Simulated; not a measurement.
# OB6, PBE: a self-consistent calculation at fixed positions

Program: an electronic-structure code (development build), plane waves with its own PAW datasets. The cell is a known structure type with other elements put in, at an estimated volume. It was generated, and needn't be a real material.

## Input

Lengths are in Å, energies in eV and positions fractional. Keys for the starting density, mixing and convergence are left out.

```yaml
crystal:
  lattice:
    - [3.650815, 0.0, 0.0]
    - [0.0, 3.650815, 0.0]
    - [0.0, 0.0, 3.650815]
  atoms:
    - { symbol: O, position: [0.0, 0.0, 0.0] }
    - { symbol: B, position: [0.2043, 0.5, 0.5] }
    - { symbol: B, position: [0.5, 0.2043, 0.5] }
    - { symbol: B, position: [0.7957, 0.5, 0.5] }
    - { symbol: B, position: [0.5, 0.7957, 0.5] }
    - { symbol: B, position: [0.5, 0.5, 0.2043] }
    - { symbol: B, position: [0.5, 0.5, 0.7957] }
kpoints:
  mp_grid: { grid: [5, 5, 5], shift: [0.5, 0.5, 0.5] }
magnetization:
  spin_polarized: false
scf:
  occupations: { method: fermi_dirac }
  lower_state_search: "off"
hamiltonian:
  pseudopotentials: { kind: paw }
  xc: pbe
basis:
  ecutwfc: 420
```

## Result

- Free energy: -1487.9991 eV per cell, -212.5713 eV per atom (its zero depends on the PAW datasets)
- Energy extrapolated to zero smearing: -1487.9128 eV per cell
- Valence electrons: 24
- k-points at the start of the run: 10
- Spin: not polarised

Electrons near each atom are the smooth valence density's integral over a sphere (radii in Å: O 0.95, B 1.15). The spheres may overlap, only waves up to 11 Å⁻¹ are summed, and the values aren't ionic charges.

| Atom | Electrons |
|---|---|
| O 1 | 5.19 |
| B 2 | 4.55 |
| B 3 | 4.55 |
| B 4 | 4.55 |
| B 5 | 4.55 |
| B 6 | 4.55 |
| B 7 | 4.55 |

Long-wave Fourier components of the smooth valence density, as its integral over the cell times exp(-iG·r), in electrons:

| h k l | d, Å | Re | Im |
|---|---|---|---|
| 0 0 1 | 3.651 | -1.55 | 0.00 |
| 0 1 0 | 3.651 | -1.55 | 0.00 |
| 1 0 0 | 3.651 | -1.55 | 0.00 |
| 0 1 1 | 2.582 | 4.90 | 0.00 |
| 0 1 -1 | 2.582 | 4.90 | 0.00 |
| 1 0 1 | 2.582 | 4.90 | 0.00 |
| 1 0 -1 | 2.582 | 4.90 | 0.00 |
| 1 1 0 | 2.582 | 4.90 | 0.00 |
| 1 -1 0 | 2.582 | 4.90 | 0.00 |
| 1 1 1 | 2.108 | 4.33 | 0.00 |
| 1 1 -1 | 2.108 | 4.33 | 0.00 |
| 1 -1 1 | 2.108 | 4.33 | 0.00 |
| 1 -1 -1 | 2.108 | 4.33 | 0.00 |
| 0 0 2 | 1.825 | 3.86 | 0.00 |

This state isn't known to be the ground state.
